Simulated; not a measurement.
# Si4Tm2Rh4, PBE: a self-consistent calculation at fixed positions

Program: an electronic-structure code (development build), plane waves with its own PAW datasets. The cell is a known structure type with other elements put in, at an estimated volume. It was generated, and needn't be a real material.

## Input

Lengths are in Å, energies in eV and positions fractional. Keys for the starting density, mixing and convergence are left out.

```yaml
crystal:
  lattice:
    - [0.0, 4.04532819, 0.0]
    - [4.04532819, 0.0, 0.0]
    - [4.0453292, 4.0453292, -9.99540374]
  atoms:
    - { symbol: Si, position: [0.375, 0.375, 0.125], spin: 0.0 }
    - { symbol: Si, position: [0.375, 0.375, 0.625], spin: 0.0 }
    - { symbol: Si, position: [0.625, 0.625, 0.375], spin: 0.0 }
    - { symbol: Si, position: [0.625, 0.625, 0.875], spin: 0.0 }
    - { symbol: Tm, position: [0.0, 0.0, 0.0], spin: 2.0 }
    - { symbol: Tm, position: [0.0, 0.0, 0.5], spin: -2.0 }
    - { symbol: Rh, position: [0.75, 0.25, 0.25], spin: 1.0 }
    - { symbol: Rh, position: [0.75, 0.25, 0.75], spin: -1.0 }
    - { symbol: Rh, position: [0.25, 0.75, 0.25], spin: 1.0 }
    - { symbol: Rh, position: [0.25, 0.75, 0.75], spin: -1.0 }
kpoints:
  mp_grid: { grid: [5, 5, 2], shift: [0.5, 0.5, 0.5] }
magnetization:
  spin_polarized: true
scf:
  occupations: { method: fermi_dirac }
hamiltonian:
  pseudopotentials: { kind: paw }
  xc: pbe
basis:
  ecutwfc: 420
```

## Result

- Free energy: -53988.6768 eV per cell, -5398.8677 eV per atom (its zero depends on the PAW datasets)
- Energy extrapolated to zero smearing: -53988.4345 eV per cell
- Valence electrons: 130
- k-points at the start of the run: 25 (the crystal's symmetry wasn't imposed)
- Spin: collinear
- Total spin moment of the cell: about 0.0 μB

Electrons near each atom are the smooth valence density's integral over a sphere (radii in Å: Si 1.40, Tm 1.40, Rh 1.40). The spheres may overlap, only waves up to 11 Å⁻¹ are summed, and the values aren't ionic charges. The spin moments are the program's own, from other spheres that don't overlap.

| Atom | Electrons | Spin moment, μB |
|---|---|---|
| Si 1 | 3.92 | 0.00 |
| Si 2 | 3.92 | 0.00 |
| Si 3 | 3.92 | 0.00 |
| Si 4 | 3.92 | 0.00 |
| Tm 5 | 20.82 | 1.42 |
| Tm 6 | 20.82 | -1.42 |
| Rh 7 | 16.60 | 0.00 |
| Rh 8 | 16.60 | 0.00 |
| Rh 9 | 16.60 | 0.00 |
| Rh 10 | 16.60 | 0.00 |

Long-wave Fourier components of the smooth valence density, as its integral over the cell times exp(-iG·r), in electrons:

| h k l | d, Å | Re | Im |
|---|---|---|---|
| 0 0 2 | 4.998 | -18.0 | 0.00 |
| 0 1 2 | 3.750 | 30.2 | 0.00 |
| 1 0 2 | 3.750 | 30.2 | 0.00 |
| 0 1 0 | 3.750 | 30.2 | 0.00 |
| 1 0 0 | 3.750 | 30.2 | 0.00 |
| 1 -1 0 | 2.861 | -6.86 | 0.00 |
| 1 1 2 | 2.861 | -6.86 | 0.00 |
| 0 1 4 | 2.572 | 30.3 | 0.00 |
| 1 0 4 | 2.572 | 30.3 | 0.00 |
| 1 0 -2 | 2.572 | 30.3 | 0.00 |
| 0 1 -2 | 2.572 | 30.3 | 0.00 |
| 0 0 4 | 2.499 | 61.2 | 0.00 |
| 1 1 4 | 2.483 | 63.2 | 0.00 |
| 1 -1 -2 | 2.483 | 63.2 | 0.00 |

This state isn't known to be the ground state. An open f shell has many self-consistent states, and a run often ends in a higher one.
